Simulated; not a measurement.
# MnNbF6, PBE +U: a self-consistent calculation at fixed positions

Program: an electronic-structure code (development build), plane waves with its own PAW datasets. The cell matches entry 1507759 of the Crystallography Open Database, at 0.978 times its volume per atom.

## Input

Lengths are in Å, energies in eV and positions fractional. Keys for the starting density, mixing and convergence are left out.

```yaml
crystal:
  lattice:
    - [2.67210832, 1.54274682, 4.76331964]
    - [-2.67210832, 1.54274682, 4.76331964]
    - [0.0, -3.08548372, 4.76331964]
  atoms:
    - { symbol: Mn, position: [0.5, 0.5, 0.5] }
    - { symbol: Nb, position: [0.0, 0.0, 0.0] }
    - { symbol: F, position: [0.3427, 0.1392, 0.7608] }
    - { symbol: F, position: [0.7608, 0.3427, 0.1392] }
    - { symbol: F, position: [0.1392, 0.7608, 0.3427] }
    - { symbol: F, position: [0.6573, 0.8608, 0.2392] }
    - { symbol: F, position: [0.2392, 0.6573, 0.8608] }
    - { symbol: F, position: [0.8608, 0.2392, 0.6573] }
kpoints:
  mp_grid: { grid: [4, 4, 4], shift: [0.0, 0.0, 0.0] }
magnetization:
  spin_polarized: true
scf:
  occupations: { method: fermi_dirac }
hamiltonian:
  pseudopotentials: { kind: paw }
  xc: pbe
  hubbard:
    projectors: all-electron-ortho-atomic
    sites: [{ species: Mn, l: d, u_eff: 3.84 }]
basis:
  ecutwfc: 420
```

## Result

- Free energy: -13306.0844 eV per cell, -1663.2605 eV per atom (its zero depends on the PAW datasets)
- Energy extrapolated to zero smearing: -13305.9998 eV per cell
- Valence electrons: 70
- k-points at the start of the run: 14
- Spin: collinear
- Total spin moment of the cell: about 4.0 μB

Electrons near each atom are the smooth valence density's integral over a sphere (radii in Å: Mn 1.40, Nb 1.40, F 0.96). The spheres may overlap, only waves up to 11 Å⁻¹ are summed, and the values aren't ionic charges. The spin moments are the program's own, from other spheres that don't overlap.

| Atom | Electrons | Spin moment, μB |
|---|---|---|
| Mn 1 | 14.13 | 4.21 |
| Nb 2 | 12.03 | -0.46 |
| F 3 | 6.76 | 0.01 |
| F 4 | 6.76 | 0.01 |
| F 5 | 6.76 | 0.01 |
| F 6 | 6.76 | 0.01 |
| F 7 | 6.76 | 0.01 |
| F 8 | 6.76 | 0.01 |

Eigenvalues of the Hubbard occupation matrices (spin up; spin down):

- Mn 1 3d: 0.99 0.99 1.00 1.00 1.00; 0.02 0.02 0.03 0.07 0.07

Long-wave Fourier components of the smooth valence density, as the integral over the cell of the density times exp(-iG·r), in electrons:

| h k l | d, Å | Re | Im |
|---|---|---|---|
| 1 1 1 | 4.763 | -1.25 | 0.00 |
| 0 0 1 | 4.403 | -1.13 | 0.00 |
| 0 1 0 | 4.403 | -1.13 | 0.00 |
| 1 0 0 | 4.403 | -1.13 | 0.00 |
| 0 1 1 | 3.885 | 27.3 | 0.00 |
| 1 0 1 | 3.885 | 27.3 | 0.00 |
| 1 1 0 | 3.885 | 27.3 | 0.00 |
| 1 1 2 | 2.828 | 9.88 | 0.00 |
| 1 2 1 | 2.828 | 9.88 | 0.00 |
| 2 1 1 | 2.828 | 9.88 | 0.00 |
| 0 1 -1 | 2.672 | 2.12 | 0.00 |
| 1 0 -1 | 2.672 | 2.12 | 0.00 |
| 1 -1 0 | 2.672 | 2.12 | 0.00 |
| 1 2 2 | 2.432 | -4.79 | 0.00 |

This state isn't known to be the ground state.
